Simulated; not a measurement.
# InTlS2Pt, PBE: a self-consistent calculation at fixed positions

Program: an electronic-structure code (development build), plane waves with its own PAW datasets. The cell is a crystal's, with a point defect. It was generated, and needn't be a real material.

## Input

Lengths are in Å, energies in eV and positions fractional. Keys for the starting density, mixing and convergence are left out.

```yaml
crystal:
  lattice:
    - [0.007581, -2.054363, 3.418252]
    - [0.976034, -1.805991, -3.417444]
    - [8.065696, 0.00112, 0.01859]
  atoms:
    - { symbol: In, position: [0.46415, 0.957072, 0.502428] }
    - { symbol: Tl, position: [0.990626, 0.99032, 0.980523] }
    - { symbol: S, position: [0.783183, 0.559372, 0.687302] }
    - { symbol: S, position: [0.239925, 0.488847, 0.292053] }
    - { symbol: Pt, position: [0.442279, 0.858109, 0.825406] }
kpoints:
  mp_grid: { grid: [5, 5, 3], shift: [0.5, 0.0, 0.5] }
magnetization:
  spin_polarized: false
scf:
  occupations: { method: fermi_dirac }
  lower_state_search: "off"
hamiltonian:
  pseudopotentials: { kind: paw }
  xc: pbe
basis:
  ecutwfc: 420
```

## Result

- Free energy: -31368.3640 eV per cell, -6273.6728 eV per atom (its zero depends on the PAW datasets)
- Energy extrapolated to zero smearing: -31368.3434 eV per cell
- Valence electrons: 56
- k-points at the start of the run: 38
- Spin: not polarised

Electrons near each atom are the smooth valence density's integral over a sphere (radii in Å: In 1.40, Tl 1.40, S 1.32, Pt 1.40). The spheres may overlap, only waves up to 11 Å⁻¹ are summed, and the values aren't ionic charges.

| Atom | Electrons |
|---|---|
| In 1 | 11.44 |
| Tl 2 | 11.52 |
| S 3 | 5.48 |
| S 4 | 5.15 |
| Pt 5 | 17.38 |

Long-wave Fourier components of the smooth valence density, as its integral over the cell times exp(-iG·r), in electrons:

| h k l | d, Å | Re | Im |
|---|---|---|---|
| 0 0 1 | 7.737 | 3.96 | 16.0 |
| 0 0 2 | 3.868 | 4.01 | 11.9 |
| 1 -1 0 | 3.419 | -10.4 | 6.56 |
| 1 0 0 | 3.413 | -10.8 | -5.79 |
| 0 1 1 | 3.412 | -4.57 | 10.4 |
| 1 0 1 | 3.311 | 8.08 | -8.66 |
| 0 1 0 | 3.310 | 17.0 | 12.8 |
| 1 -1 -1 | 3.306 | 10.4 | 10.6 |
| 1 -1 1 | 2.974 | 9.74 | -4.75 |
| 1 0 -1 | 2.963 | 10.5 | 7.90 |
| 0 1 2 | 2.962 | 7.58 | 4.32 |
| 1 0 2 | 2.773 | 9.81 | -4.86 |
| 0 1 -1 | 2.773 | 11.8 | -5.04 |
| 1 -1 -2 | 2.765 | 10.7 | 2.47 |

This state isn't known to be the ground state.
